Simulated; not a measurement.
# Pd2Mn2, a composed functional with spin-orbit coupling: a self-consistent calculation at fixed positions

Program: an electronic-structure code (development build), plane waves with its own PAW datasets. The cell is strained, with displaced atoms. It was generated, and needn't be a real material.

## Input

Lengths are in Å, energies in eV and positions fractional. Keys for the starting density, mixing and convergence are left out.

```yaml
crystal:
  lattice:
    - [6.384759, 0.072296, -0.058746]
    - [0.036148, 3.25326, 0.041408]
    - [-0.029373, 0.041408, 3.176145]
  atoms:
    - { symbol: Pd, position: [0.241976, 0.402994, 0.427232], spin: 1, spin_axis: [-0.00925, 0.01304, 0.99987] }
    - { symbol: Pd, position: [0.73869, 0.457389, 0.506098], spin: 1, spin_axis: [-0.00925, 0.01304, 0.99987] }
    - { symbol: Mn, position: [0.021441, 0.988758, 0.029401], spin: 4.5, spin_axis: [-0.00925, 0.01304, 0.99987] }
    - { symbol: Mn, position: [0.522202, 0.101205, 0.044211], spin: 4.5, spin_axis: [-0.00925, 0.01304, 0.99987] }
kpoints:
  mp_grid: { grid: [3, 6, 6], shift: [0, 0, 0] }
magnetization:
  noncollinear: true
  spin_orbit: true
scf:
  occupations: { method: fermi_dirac }
hamiltonian:
  pseudopotentials: { kind: paw_fr }
  xc:
    exchange: hjs_pbesol
    correlation: pbesol
    exx: { coeff: 0.213, omega: 0.176 }
basis:
  ecutwfc: 420
```

## Result

- Free energy: -21598.3039 eV per cell, -5399.5760 eV per atom (its zero depends on the PAW datasets)
- Energy extrapolated to zero smearing: -21598.2767 eV per cell
- Valence electrons: 66
- k-points at the start of the run: 108
- Spin: spinor wavefunctions
- Total spin moment of the cell: about (-0.1, 0.1, 9.3) μB

Electrons near each atom are the smooth valence density's integral over a sphere (radii in Å: Pd 1.40, Mn 1.40). The spheres may overlap, only waves up to 11 Å⁻¹ are summed, and the values aren't ionic charges. The spin moments are the program's own, under a smooth weight round each atom that overlaps its neighbours', so an atom can show some of a neighbour's spin and they needn't add up to the total.

| Atom | Electrons | Spin moment (x, y, z), μB |
|---|---|---|
| Pd 1 | 17.47 | 0.00, 0.00, 0.32 |
| Pd 2 | 17.40 | -0.01, 0.01, 0.28 |
| Mn 3 | 14.14 | 0.04, 0.04, 4.05 |
| Mn 4 | 14.32 | -0.12, 0.06, 4.00 |

Long-wave Fourier components of the smooth valence density, as its integral over the cell times exp(-iG·r), in electrons:

| h k l | d, Å | Re | Im |
|---|---|---|---|
| 1 0 0 | 6.383 | -0.34 | 0.05 |
| 0 1 0 | 3.252 | -2.66 | -16.1 |
| 2 0 0 | 3.191 | -3.74 | -8.81 |
| 0 0 1 | 3.175 | -2.41 | -9.86 |
| 1 1 0 | 2.925 | -0.31 | 4.69 |
| 1 -1 0 | 2.871 | 4.77 | -8.34 |
| 1 0 -1 | 2.864 | 5.78 | -1.74 |
| 1 0 1 | 2.821 | -4.70 | -0.51 |
| 2 1 0 | 2.304 | 28.5 | 0.96 |
| 0 1 1 | 2.302 | 26.7 | 2.14 |
| 2 0 -1 | 2.272 | 33.8 | -2.22 |
| 2 -1 0 | 2.252 | 32.0 | -5.20 |
| 0 1 -1 | 2.243 | 32.8 | 3.10 |
| 2 0 1 | 2.230 | 30.4 | -2.58 |

This state isn't known to be the ground state.
